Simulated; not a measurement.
# ZnAl2Br4, PBE: a self-consistent calculation at fixed positions

Program: an electronic-structure code (development build), plane waves with its own PAW datasets. The cell is a known structure type with other elements put in, at an estimated volume. It was generated, and needn't be a real material.

## Input

Lengths are in Å, energies in eV and positions fractional. Keys for the starting density, mixing and convergence are left out.

```yaml
crystal:
  lattice:
    - [0.0, 5.869944, 0.0]
    - [5.869944, 0.0, 0.0]
    - [2.934972, 2.934972, -5.81341]
  atoms:
    - { symbol: Zn, position: [0.0, 0.0, 0.0] }
    - { symbol: Al, position: [0.75, 0.25, 0.5] }
    - { symbol: Br, position: [0.38, 0.39, 0.74] }
    - { symbol: Br, position: [0.61, 0.12, 0.26] }
    - { symbol: Br, position: [0.88, 0.87, 0.74] }
    - { symbol: Br, position: [0.13, 0.62, 0.26] }
    - { symbol: Al, position: [0.5, 0.5, 0.0] }
kpoints:
  mp_grid: { grid: [4, 4, 3], shift: [0.0, 0.0, 0.0] }
magnetization:
  spin_polarized: false
scf:
  occupations: { method: tetrahedron }
  lower_state_search: "off"
hamiltonian:
  pseudopotentials: { kind: paw }
  xc: pbe
basis:
  ecutwfc: 420
```

## Result

- Free energy: -15526.6866 eV per cell, -2218.0981 eV per atom (its zero depends on the PAW datasets)
- Valence electrons: 46
- k-points at the start of the run: 26
- Spin: not polarised

Electrons near each atom are the smooth valence density's integral over a sphere (radii in Å: Zn 1.40, Al 1.40, Br 1.40). The spheres may overlap, only waves up to 11 Å⁻¹ are summed, and the values aren't ionic charges.

| Atom | Electrons |
|---|---|
| Zn 1 | 11.12 |
| Al 2 | 2.02 |
| Br 3 | 6.15 |
| Br 4 | 6.15 |
| Br 5 | 6.15 |
| Br 6 | 6.16 |
| Al 7 | 2.02 |

Long-wave Fourier components of the smooth valence density, as its integral over the cell times exp(-iG·r), in electrons:

| h k l | d, Å | Re | Im |
|---|---|---|---|
| 0 0 1 | 5.813 | 9.26 | 0.00 |
| 0 1 0 | 5.240 | 8.31 | -1.16 |
| 0 1 1 | 5.240 | 8.31 | 1.16 |
| 1 0 0 | 5.240 | 8.31 | 1.16 |
| 1 0 1 | 5.240 | 8.31 | -1.16 |
| 1 1 1 | 4.151 | 9.70 | 0.00 |
| 1 -1 0 | 4.151 | 9.70 | 0.00 |
| 1 1 0 | 3.378 | 10.4 | 13.8 |
| 1 1 2 | 3.378 | 10.4 | -13.8 |
| 1 -1 1 | 3.378 | 10.4 | 13.8 |
| 1 -1 -1 | 3.378 | 10.4 | -13.8 |
| 0 1 2 | 3.234 | 8.44 | -0.86 |
| 0 1 -1 | 3.234 | 8.44 | 0.86 |
| 1 0 2 | 3.234 | 8.44 | 0.86 |

This state isn't known to be the ground state.
